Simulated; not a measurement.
# S4Ba2Co2, PBE: a self-consistent calculation at fixed positions

Program: an electronic-structure code (development build), plane waves with its own PAW datasets. The cell is a known structure type with other elements put in, at an estimated volume. It was generated, and needn't be a real material.

## Input

Lengths are in Å, energies in eV and positions fractional. Keys for the starting density, mixing and convergence are left out.

```yaml
crystal:
  lattice:
    - [4.471783, 0.0, 0.0]
    - [0.0, 4.471783, 0.0]
    - [0.0, 0.0, 8.976876]
  atoms:
    - { symbol: S, position: [0.75, 0.25, 0.5] }
    - { symbol: S, position: [0.25, 0.75, 0.5] }
    - { symbol: S, position: [0.25, 0.25, 0.1528] }
    - { symbol: S, position: [0.75, 0.75, 0.8472] }
    - { symbol: Ba, position: [0.25, 0.25, 0.8048] }
    - { symbol: Ba, position: [0.75, 0.75, 0.1952] }
    - { symbol: Co, position: [0.25, 0.25, 0.4135], spin: 3, spin_axis: [0.44721, 0.0, 0.89443] }
    - { symbol: Co, position: [0.75, 0.75, 0.5865], spin: 3, spin_axis: [0.44721, 0.0, -0.89443] }
kpoints:
  mp_grid: { grid: [4, 4, 2], shift: [0.5, 0.5, 0.0] }
magnetization:
  noncollinear: true
  spin_orbit: false
scf:
  occupations: { method: cold, width: 0.2022 }
hamiltonian:
  pseudopotentials: { kind: paw }
  xc: pbe
basis:
  ecutwfc: 420
```

## Result

- Free energy: -25768.8125 eV per cell, -3221.1016 eV per atom (its zero depends on the PAW datasets)
- Energy extrapolated to zero smearing: -25768.8079 eV per cell
- Valence electrons: 78
- k-points at the start of the run: 6
- Spin: spinor wavefunctions
- Total spin moment of the cell: about (1.8, 0.0, 0.0) μB

Electrons near each atom are the smooth valence density's integral over a sphere (radii in Å: S 1.32, Ba 1.40, Co 1.39). The spheres may overlap, only waves up to 11 Å⁻¹ are summed, and the values aren't ionic charges. The spin moments are the program's own, under a smooth weight round each atom that overlaps its neighbours', so an atom can show some of a neighbour's spin and they needn't add up to the total.

| Atom | Electrons | Spin moment (x, y, z), μB |
|---|---|---|
| S 1 | 5.40 | 0.03, 0.00, 0.00 |
| S 2 | 5.40 | 0.03, 0.00, 0.00 |
| S 3 | 5.35 | 0.05, 0.00, 0.06 |
| S 4 | 5.35 | 0.05, 0.00, -0.06 |
| Ba 5 | 7.37 | 0.00, 0.00, 0.01 |
| Ba 6 | 7.37 | 0.00, 0.00, -0.01 |
| Co 7 | 16.68 | 0.74, 0.00, 0.81 |
| Co 8 | 16.68 | 0.74, 0.00, -0.81 |

Long-wave Fourier components of the smooth valence density, as its integral over the cell times exp(-iG·r), in electrons:

| h k l | d, Å | Re | Im |
|---|---|---|---|
| 0 0 1 | 8.977 | -26.7 | 0.00 |
| 0 0 2 | 4.488 | 9.92 | 0.00 |
| 0 1 1 | 4.003 | -11.3 | 0.00 |
| 0 1 -1 | 4.003 | 11.3 | 0.00 |
| 1 0 1 | 4.003 | -11.3 | 0.00 |
| 1 0 -1 | 4.003 | 11.3 | 0.00 |
| 0 1 2 | 3.168 | 22.1 | 0.00 |
| 0 1 -2 | 3.168 | -22.1 | 0.00 |
| 1 0 2 | 3.168 | 22.1 | 0.00 |
| 1 0 -2 | 3.168 | -22.1 | 0.00 |
| 1 1 0 | 3.162 | -33.4 | 0.00 |
| 1 -1 0 | 3.162 | 33.4 | 0.00 |
| 0 0 3 | 2.992 | -14.7 | 0.00 |
| 1 1 1 | 2.982 | 10.9 | 0.00 |

This state isn't known to be the ground state.
